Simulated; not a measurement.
# OICe3, PBE: a self-consistent calculation at fixed positions

Program: an electronic-structure code (development build), plane waves with its own PAW datasets. The cell is a known structure type with other elements put in, at an estimated volume. It was generated, and needn't be a real material.

## Input

Lengths are in Å, energies in eV and positions fractional. Keys for the starting density, mixing and convergence are left out.

```yaml
crystal:
  lattice:
    - [5.05957, 0.0, 0.0]
    - [0.0, 5.05957, 0.0]
    - [0.0, 0.0, 5.05957]
  atoms:
    - { symbol: O, position: [0.0, 0.0, 0.0] }
    - { symbol: I, position: [0.5, 0.5, 0.5] }
    - { symbol: Ce, position: [0.5, 0.0, 0.0] }
    - { symbol: Ce, position: [0.0, 0.5, 0.0] }
    - { symbol: Ce, position: [0.0, 0.0, 0.5] }
kpoints:
  mp_grid: { grid: [4, 4, 4], shift: [0.0, 0.0, 0.0] }
magnetization:
  spin_polarized: false
scf:
  occupations: { method: fermi_dirac }
  lower_state_search: "off"
hamiltonian:
  pseudopotentials: { kind: paw }
  xc: pbe
basis:
  ecutwfc: 420
```

## Result

- Free energy: -27810.6277 eV per cell, -5562.1255 eV per atom (its zero depends on the PAW datasets)
- Energy extrapolated to zero smearing: -27810.3302 eV per cell
- Valence electrons: 59
- k-points at the start of the run: 10
- Spin: not polarised

Electrons near each atom are the smooth valence density's integral over a sphere (radii in Å: O 0.95, I 1.40, Ce 1.40). The spheres may overlap, only waves up to 11 Å⁻¹ are summed, and the values aren't ionic charges.

| Atom | Electrons |
|---|---|
| O 1 | 5.63 |
| I 2 | 15.04 |
| Ce 3 | 9.44 |
| Ce 4 | 9.44 |
| Ce 5 | 9.44 |

Long-wave Fourier components of the smooth valence density, as its integral over the cell times exp(-iG·r), in electrons:

| h k l | d, Å | Re | Im |
|---|---|---|---|
| 0 0 1 | 5.060 | -0.03 | 0.00 |
| 0 1 0 | 5.060 | -0.03 | 0.00 |
| 1 0 0 | 5.060 | -0.03 | 0.00 |
| 0 1 1 | 3.578 | 10.5 | 0.00 |
| 0 1 -1 | 3.578 | 10.5 | 0.00 |
| 1 0 1 | 3.578 | 10.5 | 0.00 |
| 1 0 -1 | 3.578 | 10.5 | 0.00 |
| 1 1 0 | 3.578 | 10.5 | 0.00 |
| 1 -1 0 | 3.578 | 10.5 | 0.00 |
| 1 1 1 | 2.921 | -18.5 | 0.00 |
| 1 1 -1 | 2.921 | -18.5 | 0.00 |
| 1 -1 1 | 2.921 | -18.5 | 0.00 |
| 1 -1 -1 | 2.921 | -18.5 | 0.00 |
| 0 0 2 | 2.530 | 22.3 | 0.00 |

This state isn't known to be the ground state.
